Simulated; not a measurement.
# Ba4As4Zn2, PBE: a self-consistent calculation at fixed positions

Program: an electronic-structure code (development build), plane waves with its own PAW datasets. The cell is strained, with displaced atoms. It was generated, and needn't be a real material.

## Input

Lengths are in Å, energies in eV and positions fractional. Keys for the starting density, mixing and convergence are left out.

```yaml
crystal:
  lattice:
    - [-0.006961, -0.001174, 6.52225]
    - [6.674261, -3.435835, 3.254612]
    - [6.679058, 3.431619, -3.268872]
  atoms:
    - { symbol: Ba, position: [0.312603, 0.080364, 0.668373] }
    - { symbol: Ba, position: [0.672446, 0.96823, 0.320905] }
    - { symbol: Ba, position: [0.161447, 0.670838, 0.034833] }
    - { symbol: Ba, position: [0.805515, 0.343465, 0.937218] }
    - { symbol: As, position: [0.287388, 0.828818, 0.41613] }
    - { symbol: As, position: [0.733912, 0.179931, 0.5887] }
    - { symbol: As, position: [0.186698, 0.421242, 0.825774] }
    - { symbol: As, position: [0.784126, 0.597327, 0.177245] }
    - { symbol: Zn, position: [0.270842, 0.506222, 0.53073] }
    - { symbol: Zn, position: [0.779639, 0.458128, 0.541451] }
kpoints:
  mp_grid: { grid: [4, 3, 3], shift: [0.5, 0.5, 0.5] }
magnetization:
  spin_polarized: false
scf:
  occupations: { method: fermi_dirac }
  lower_state_search: "off"
hamiltonian:
  pseudopotentials: { kind: paw }
  xc: pbe
basis:
  ecutwfc: 420
```

## Result

- Free energy: -49869.4306 eV per cell, -4986.9431 eV per atom (its zero depends on the PAW datasets)
- Energy extrapolated to zero smearing: -49869.4250 eV per cell
- Valence electrons: 124
- k-points at the start of the run: 18
- Spin: not polarised

Electrons near each atom are the smooth valence density's integral over a sphere (radii in Å: Ba 1.40, As 1.40, Zn 1.40). The spheres may overlap, only waves up to 11 Å⁻¹ are summed, and the values aren't ionic charges.

| Atom | Electrons |
|---|---|
| Ba 1 | 7.40 |
| Ba 2 | 7.37 |
| Ba 3 | 7.39 |
| Ba 4 | 7.41 |
| As 5 | 14.03 |
| As 6 | 14.14 |
| As 7 | 14.17 |
| As 8 | 13.99 |
| Zn 9 | 11.20 |
| Zn 10 | 11.35 |

Long-wave Fourier components of the smooth valence density, as the integral over the cell of the density times exp(-iG·r), in electrons:

| h k l | d, Å | Re | Im |
|---|---|---|---|
| 0 1 1 | 6.677 | 20.7 | -2.63 |
| 0 1 0 | 6.108 | -26.0 | -3.10 |
| 0 0 1 | 6.105 | -24.9 | 6.07 |
| 1 0 -1 | 5.865 | -0.37 | -2.75 |
| 1 1 0 | 5.856 | 1.47 | -1.37 |
| 1 1 -1 | 4.730 | -7.03 | 0.84 |
| 1 0 0 | 4.728 | 4.09 | 1.19 |
| 1 -1 -1 | 3.862 | 30.0 | 0.95 |
| 1 0 -2 | 3.861 | -26.4 | -2.72 |
| 1 2 0 | 3.857 | 20.1 | -1.28 |
| 1 1 1 | 3.855 | -29.4 | 2.95 |
| 0 2 1 | 3.736 | -15.0 | -0.31 |
| 0 1 2 | 3.734 | -16.5 | 6.13 |
| 1 -1 -2 | 3.680 | -3.94 | 3.48 |

This state isn't known to be the ground state.
